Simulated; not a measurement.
# TlCs2F6Bi, a composed functional: a self-consistent calculation at fixed positions

Program: an electronic-structure code (development build), plane waves with its own PAW datasets. The cell is a slab in vacuum. It was generated, and needn't be a real material.

## Input

Lengths are in Å, energies in eV and positions fractional. Keys for the starting density, mixing and convergence are left out.

```yaml
crystal:
  lattice:
    - [6.729063, 0.0, 0.0]
    - [-0.374564, 6.822997, 0.0]
    - [0.0, 0.0, 19.88601742]
  atoms:
    - { symbol: Tl, position: [0.427773, 0.625871, 0.43102589] }
    - { symbol: Cs, position: [0.900356, 0.650619, 0.56324985] }
    - { symbol: Cs, position: [0.393419, 0.1316, 0.56285145] }
    - { symbol: F, position: [0.900322, 0.157084, 0.54305239] }
    - { symbol: F, position: [0.116509, 0.380622, 0.43263889] }
    - { symbol: F, position: [0.378028, 0.663591, 0.57256399] }
    - { symbol: F, position: [0.637547, 0.915796, 0.43809698] }
    - { symbol: F, position: [0.619603, 0.340138, 0.427591] }
    - { symbol: F, position: [0.109505, 0.891094, 0.42979024] }
    - { symbol: Bi, position: [0.892234, 0.156634, 0.42743601] }
kpoints:
  mp_grid: { grid: [3, 3, 1], shift: [0.0, 0.5, 0.0] }
magnetization:
  spin_polarized: false
scf:
  occupations: { method: fermi_dirac }
  lower_state_search: "off"
hamiltonian:
  pseudopotentials: { kind: paw }
  xc: { exchange: pbe, correlation: lda }
efield:
  axis: 3
  dipole_correction: true
  amplitude: 0.231
basis:
  ecutwfc: 420
```

## Result

- Free energy: -40416.7811 eV per cell, -4041.6781 eV per atom (its zero depends on the PAW datasets)
- Energy extrapolated to zero smearing: -40416.7811 eV per cell
- Valence electrons: 88
- k-points at the start of the run: 5
- Spin: not polarised

Electrons near each atom are the smooth valence density's integral over a sphere (radii in Å: Tl 1.40, Cs 1.40, F 0.96, Bi 1.40). The spheres may overlap, only waves up to 11 Å⁻¹ are summed, and the values aren't ionic charges.

| Atom | Electrons |
|---|---|
| Tl 1 | 11.16 |
| Cs 2 | 6.67 |
| Cs 3 | 6.67 |
| F 4 | 6.65 |
| F 5 | 6.71 |
| F 6 | 6.63 |
| F 7 | 6.69 |
| F 8 | 6.68 |
| F 9 | 6.64 |
| Bi 10 | 12.55 |

Long-wave Fourier components of the smooth valence density, as its integral over the cell times exp(-iG·r), in electrons:

| h k l | d, Å | Re | Im |
|---|---|---|---|
| 0 0 1 | 19.886 | -79.3 | -11.9 |
| 0 0 2 | 9.943 | 55.9 | 20.8 |
| 0 1 0 | 6.823 | 2.47 | -4.24 |
| 1 0 0 | 6.719 | 1.29 | 2.72 |
| 0 0 3 | 6.629 | -24.4 | -24.6 |
| 0 1 1 | 6.454 | -6.35 | 3.04 |
| 0 1 -1 | 6.454 | 1.27 | 5.03 |
| 1 0 1 | 6.365 | 1.36 | -3.90 |
| 1 0 -1 | 6.365 | -4.21 | -1.49 |
| 0 1 2 | 5.626 | 9.03 | -1.81 |
| 0 1 -2 | 5.626 | -3.66 | -5.12 |
| 1 0 2 | 5.567 | -2.93 | 4.46 |
| 1 0 -2 | 5.567 | 6.47 | 0.77 |
| 0 0 4 | 4.971 | -7.01 | 22.7 |

This state isn't known to be the ground state.
